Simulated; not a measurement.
# Pb2Pd2O4, r2SCAN with spin-orbit coupling: a self-consistent calculation at fixed positions

Program: an electronic-structure code (development build), plane waves with its own PAW datasets. The cell matches entry 2002191 of the Crystallography Open Database, at 1.046 times its volume per atom.

## Input

Lengths are in Å, energies in eV and positions fractional. Keys for the starting density, mixing and convergence are left out.

```yaml
crystal:
  lattice:
    - [0.0, 0.0, 4.730102]
    - [4.801155, -2.772591, 2.365051]
    - [4.801155, 2.772591, -2.365051]
  atoms:
    - { symbol: Pb, position: [0.0247, 0.75, 0.25] }
    - { symbol: Pb, position: [0.9753, 0.25, 0.75] }
    - { symbol: Pd, position: [0.5, 0.0, 0.5], spin: 1, spin_axis: [0.79653, 0.45998, -0.39237] }
    - { symbol: Pd, position: [0.5, 0.5, 0.0], spin: 1, spin_axis: [0.79653, 0.45998, -0.39237] }
    - { symbol: O, position: [0.0, 0.354, 0.354] }
    - { symbol: O, position: [0.5, 0.146, 0.146] }
    - { symbol: O, position: [0.0, 0.646, 0.646] }
    - { symbol: O, position: [0.5, 0.854, 0.854] }
kpoints:
  mp_grid: { grid: [5, 4, 4], shift: [0.5, 0.0, 0.0] }
magnetization:
  noncollinear: true
  spin_orbit: true
scf:
  occupations: { method: methfessel_paxton, width: 0.1691 }
hamiltonian:
  pseudopotentials: { kind: paw_fr }
  xc: r2scan
basis:
  ecutwfc: 500
```

## Result

- Free energy: -40002.6386 eV per cell, -5000.3298 eV per atom (its zero depends on the PAW datasets)
- Energy extrapolated to zero smearing: -40002.6390 eV per cell
- Valence electrons: 88
- k-points at the start of the run: 42
- Spin: spinor wavefunctions, with every site's spin moment under 0.01 μB

Electrons near each atom are the smooth valence density's integral over a sphere (radii in Å: Pb 1.40, Pd 1.40, O 0.95). The spheres may overlap, only waves up to 11 Å⁻¹ are summed, and the values aren't ionic charges.

| Atom | Electrons |
|---|---|
| Pb 1 | 11.94 |
| Pb 2 | 11.94 |
| Pd 3 | 17.36 |
| Pd 4 | 17.36 |
| O 5 | 5.64 |
| O 6 | 5.64 |
| O 7 | 5.64 |
| O 8 | 5.64 |

Long-wave Fourier components of the smooth valence density, as the integral over the cell of the density times exp(-iG·r), in electrons:

| h k l | d, Å | Re | Im |
|---|---|---|---|
| 0 1 1 | 4.801 | -14.4 | 0.00 |
| 1 0 -1 | 4.243 | -9.47 | 0.00 |
| 1 1 0 | 4.243 | -9.47 | 0.00 |
| 1 0 0 | 3.599 | -8.81 | 0.00 |
| 1 1 -1 | 3.599 | 8.81 | 0.00 |
| 1 0 -2 | 2.880 | -36.5 | 0.00 |
| 1 1 1 | 2.880 | 36.5 | 0.00 |
| 1 2 0 | 2.880 | -36.5 | 0.00 |
| 1 -1 -1 | 2.880 | 36.5 | 0.00 |
| 0 1 -1 | 2.773 | -18.7 | 0.00 |
| 1 2 1 | 2.651 | 17.0 | 0.00 |
| 1 -1 -2 | 2.651 | 17.0 | 0.00 |
| 0 0 2 | 2.401 | 3.55 | 0.00 |
| 0 2 0 | 2.401 | 3.55 | 0.00 |

This state isn't known to be the ground state.
